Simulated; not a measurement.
# SrCoO3F, PBE with spin-orbit coupling: a self-consistent calculation at fixed positions

Program: an electronic-structure code (development build), plane waves with its own PAW datasets. The cell is a crystal's, with a point defect. It was generated, and needn't be a real material.

## Input

Lengths are in Å, energies in eV and positions fractional. Keys for the starting density, mixing and convergence are left out.

```yaml
crystal:
  lattice:
    - [3.91663, 0.071557, -0.086741]
    - [0.071557, 3.876661, 0.15587]
    - [-0.086741, 0.15587, 4.067952]
  atoms:
    - { symbol: Sr, position: [0.996736, 0.00125, 0.005481] }
    - { symbol: Co, position: [0.494376, 0.494841, 0.497503], spin: 3, spin_axis: [-0.0213, 0.03828, 0.99904] }
    - { symbol: O, position: [0.493787, 0.497704, 0.004035] }
    - { symbol: O, position: [0.994741, 0.499212, 0.506528] }
    - { symbol: O, position: [0.504244, 0.998145, 0.50526] }
    - { symbol: F, position: [0.482429, 0.294922, 0.840468] }
kpoints:
  mp_grid: { grid: [5, 5, 5], shift: [0.5, 0.5, 0.0] }
magnetization:
  noncollinear: true
  spin_orbit: true
scf:
  occupations: { method: fermi_dirac }
hamiltonian:
  pseudopotentials: { kind: paw_fr }
  xc: pbe
basis:
  ecutwfc: 420
```

## Result

- Free energy: -11169.0849 eV per cell, -1861.5141 eV per atom (its zero depends on the PAW datasets)
- Energy extrapolated to zero smearing: -11169.0354 eV per cell
- Valence electrons: 52
- k-points at the start of the run: 125
- Spin: spinor wavefunctions
- Total spin moment of the cell: about (-0.3, -1.2, 1.1) μB

Electrons near each atom are the smooth valence density's integral over a sphere (radii in Å: Sr 1.40, Co 1.39, O 0.95, F 0.96). The spheres may overlap, only waves up to 11 Å⁻¹ are summed, and the values aren't ionic charges. The spin moments are the program's own, under a smooth weight round each atom that overlaps its neighbours', so an atom can show some of a neighbour's spin and they needn't add up to the total.

| Atom | Electrons | Spin moment (x, y, z), μB |
|---|---|---|
| Sr 1 | 8.11 | 0.00, 0.00, 0.00 |
| Co 2 | 18.86 | -0.26, -0.99, 0.89 |
| O 3 | 6.98 | -0.03, -0.11, 0.10 |
| O 4 | 5.65 | -0.04, -0.13, 0.12 |
| O 5 | 5.69 | -0.04, -0.15, 0.13 |
| F 6 | 8.05 | -0.06, -0.21, 0.19 |

Long-wave Fourier components of the smooth valence density, as its integral over the cell times exp(-iG·r), in electrons:

| h k l | d, Å | Re | Im |
|---|---|---|---|
| 0 0 1 | 4.055 | -10.2 | 4.74 |
| 1 0 0 | 3.912 | -18.5 | -0.89 |
| 0 1 0 | 3.866 | -14.4 | -6.00 |
| 0 1 1 | 2.916 | 15.8 | -3.25 |
| 1 0 -1 | 2.882 | 9.19 | 3.87 |
| 1 1 0 | 2.805 | 12.7 | 5.88 |
| 1 0 1 | 2.753 | 9.72 | -4.15 |
| 1 -1 0 | 2.697 | 13.3 | -4.19 |
| 0 1 -1 | 2.693 | 7.06 | -1.20 |
| 1 -1 -1 | 2.342 | 0.78 | -2.76 |
| 1 1 1 | 2.334 | 0.09 | 1.75 |
| 1 1 -1 | 2.280 | 7.01 | 1.84 |
| 1 -1 1 | 2.161 | 6.54 | -1.18 |
| 0 0 2 | 2.028 | 19.4 | 3.05 |

This state isn't known to be the ground state.
